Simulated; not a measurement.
# Sb2Fe2Na2, PBE: a self-consistent calculation at fixed positions

Program: an electronic-structure code (development build), plane waves with its own PAW datasets. The cell is a known structure type with other elements put in, then strained and with its atoms displaced. It was generated, and needn't be a real material.

## Input

Lengths are in Å, energies in eV and positions fractional. Keys for the starting density, mixing and convergence are left out.

```yaml
crystal:
  lattice:
    - [4.291829, -0.041166, 0.02287]
    - [-2.181565, 3.685957, 0.016122]
    - [0.051436, 0.071565, 9.621941]
  atoms:
    - { symbol: Sb, position: [0.351927, 0.676573, 0.287536] }
    - { symbol: Sb, position: [0.691157, 0.364428, 0.747237] }
    - { symbol: Fe, position: [0.302713, 0.735564, 0.731613] }
    - { symbol: Fe, position: [0.615953, 0.257778, 0.273023] }
    - { symbol: Na, position: [0.029006, 0.024196, 0.998421] }
    - { symbol: Na, position: [0.967858, 0.919837, 0.477782] }
kpoints:
  mp_grid: { grid: [5, 5, 2], shift: [0.5, 0.0, 0.5] }
magnetization:
  spin_polarized: false
scf:
  occupations: { method: fermi_dirac }
  lower_state_search: "off"
hamiltonian:
  pseudopotentials: { kind: paw }
  xc: pbe
basis:
  ecutwfc: 420
```

## Result

- Free energy: -24898.7516 eV per cell, -4149.7919 eV per atom (its zero depends on the PAW datasets)
- Energy extrapolated to zero smearing: -24898.5844 eV per cell
- Valence electrons: 80
- k-points at the start of the run: 25
- Spin: not polarised

Electrons near each atom are the smooth valence density's integral over a sphere (radii in Å: Sb 1.40, Fe 1.40, Na 1.40). The spheres may overlap, only waves up to 11 Å⁻¹ are summed, and the values aren't ionic charges.

| Atom | Electrons |
|---|---|
| Sb 1 | 13.45 |
| Sb 2 | 13.37 |
| Fe 3 | 15.78 |
| Fe 4 | 15.84 |
| Na 5 | 8.18 |
| Na 6 | 8.33 |

Long-wave Fourier components of the smooth valence density, as its integral over the cell times exp(-iG·r), in electrons:

| h k l | d, Å | Re | Im |
|---|---|---|---|
| 0 0 1 | 9.621 | -7.48 | -0.67 |
| 0 0 2 | 4.810 | -34.2 | 8.14 |
| 1 -1 0 | 3.735 | -15.3 | -7.04 |
| 1 0 0 | 3.672 | -9.41 | -2.13 |
| 0 1 0 | 3.665 | 0.36 | 3.78 |
| 1 -1 1 | 3.484 | 6.56 | -3.86 |
| 1 -1 -1 | 3.480 | 1.29 | 5.42 |
| 1 0 1 | 3.450 | 6.32 | 5.65 |
| 0 1 1 | 3.442 | -5.72 | -9.52 |
| 1 0 -1 | 3.412 | 0.25 | -7.31 |
| 0 1 -1 | 3.408 | 10.1 | -2.34 |
| 0 0 3 | 3.207 | 16.2 | -5.23 |
| 1 -1 2 | 2.953 | 37.5 | 3.17 |
| 1 -1 -2 | 2.947 | 36.8 | 2.12 |

This state isn't known to be the ground state.
